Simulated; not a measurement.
# O2Na5SNi, r2SCAN +U: a self-consistent calculation at fixed positions

Program: an electronic-structure code (development build), plane waves with its own PAW datasets. The cell matches entry 1534550 of the Crystallography Open Database, at 1.016 times its volume per atom.

## Input

Lengths are in Å, energies in eV and positions fractional. Keys for the starting density, mixing and convergence are left out.

```yaml
crystal:
  lattice:
    - [4.605799, 0.0, 0.0]
    - [0.0, 4.605799, 0.0]
    - [0.0, 0.0, 8.183876]
  atoms:
    - { symbol: O, position: [0.0, 0.0, 0.2191], spin: 0.0 }
    - { symbol: O, position: [0.0, 0.0, 0.7809], spin: 0.0 }
    - { symbol: Na, position: [0.0, 0.5, 0.2575], spin: 0.0 }
    - { symbol: Na, position: [0.5, 0.0, 0.2575], spin: 0.0 }
    - { symbol: Na, position: [0.0, 0.5, 0.7425], spin: 0.0 }
    - { symbol: Na, position: [0.5, 0.0, 0.7425], spin: 0.0 }
    - { symbol: S, position: [0.5, 0.5, 0.5], spin: 0.0 }
    - { symbol: Na, position: [0.0, 0.0, 0.5], spin: 0.0 }
    - { symbol: Ni, position: [0.0, 0.0, 0.0], spin: 2.0 }
kpoints:
  mp_grid: { grid: [4, 4, 3], shift: [0.0, 0.0, 0.0] }
magnetization:
  spin_polarized: true
scf:
  occupations: { method: cold, width: 0.0188 }
hamiltonian:
  pseudopotentials: { kind: paw }
  xc: r2scan
  hubbard:
    projectors: all-electron-ortho-atomic
    sites:
      - { species: Ni, l: d, u_eff: 3.5 }
      - { species: O, l: p, u_eff: 1.44 }
    double_counting: amf
basis:
  ecutwfc: 500
```

## Result

- Free energy: -15338.3155 eV per cell, -1704.2573 eV per atom (its zero depends on the PAW datasets)
- Energy extrapolated to zero smearing: -15338.3155 eV per cell
- Valence electrons: 81
- k-points at the start of the run: 26 (the crystal's symmetry wasn't imposed)
- Spin: collinear
- Total spin moment of the cell: about 1.0 μB

Electrons near each atom are the smooth valence density's integral over a sphere (radii in Å: O 0.95, Na 1.40, S 1.32, Ni 1.38). The spheres may overlap, only waves up to 11 Å⁻¹ are summed, and the values aren't ionic charges. The spin moments are the program's own, from other spheres that don't overlap.

| Atom | Electrons | Spin moment, μB |
|---|---|---|
| O 1 | 5.70 | 0.04 |
| O 2 | 5.70 | 0.04 |
| Na 3 | 8.35 | 0.00 |
| Na 4 | 8.35 | 0.00 |
| Na 5 | 8.35 | 0.00 |
| Na 6 | 8.35 | 0.00 |
| S 7 | 5.26 | 0.00 |
| Na 8 | 8.34 | 0.00 |
| Ni 9 | 18.07 | 0.84 |

Long-wave Fourier components of the smooth valence density, as its integral over the cell times exp(-iG·r), in electrons:

| h k l | d, Å | Re | Im |
|---|---|---|---|
| 0 0 1 | 8.184 | 3.83 | 0.00 |
| 0 1 0 | 4.606 | 30.0 | 0.00 |
| 1 0 0 | 4.606 | 30.0 | 0.00 |
| 0 0 2 | 4.092 | -12.7 | 0.00 |
| 0 1 1 | 4.014 | 13.9 | 0.00 |
| 0 1 -1 | 4.014 | 13.9 | 0.00 |
| 1 0 1 | 4.014 | 13.9 | 0.00 |
| 1 0 -1 | 4.014 | 13.9 | 0.00 |
| 1 1 0 | 3.257 | 6.13 | 0.00 |
| 1 -1 0 | 3.257 | 5.95 | 0.00 |
| 0 1 2 | 3.059 | 8.91 | 0.00 |
| 0 1 -2 | 3.059 | 8.91 | 0.00 |
| 1 0 2 | 3.059 | 8.91 | 0.00 |
| 1 0 -2 | 3.059 | 8.91 | 0.00 |

This state isn't known to be the ground state.
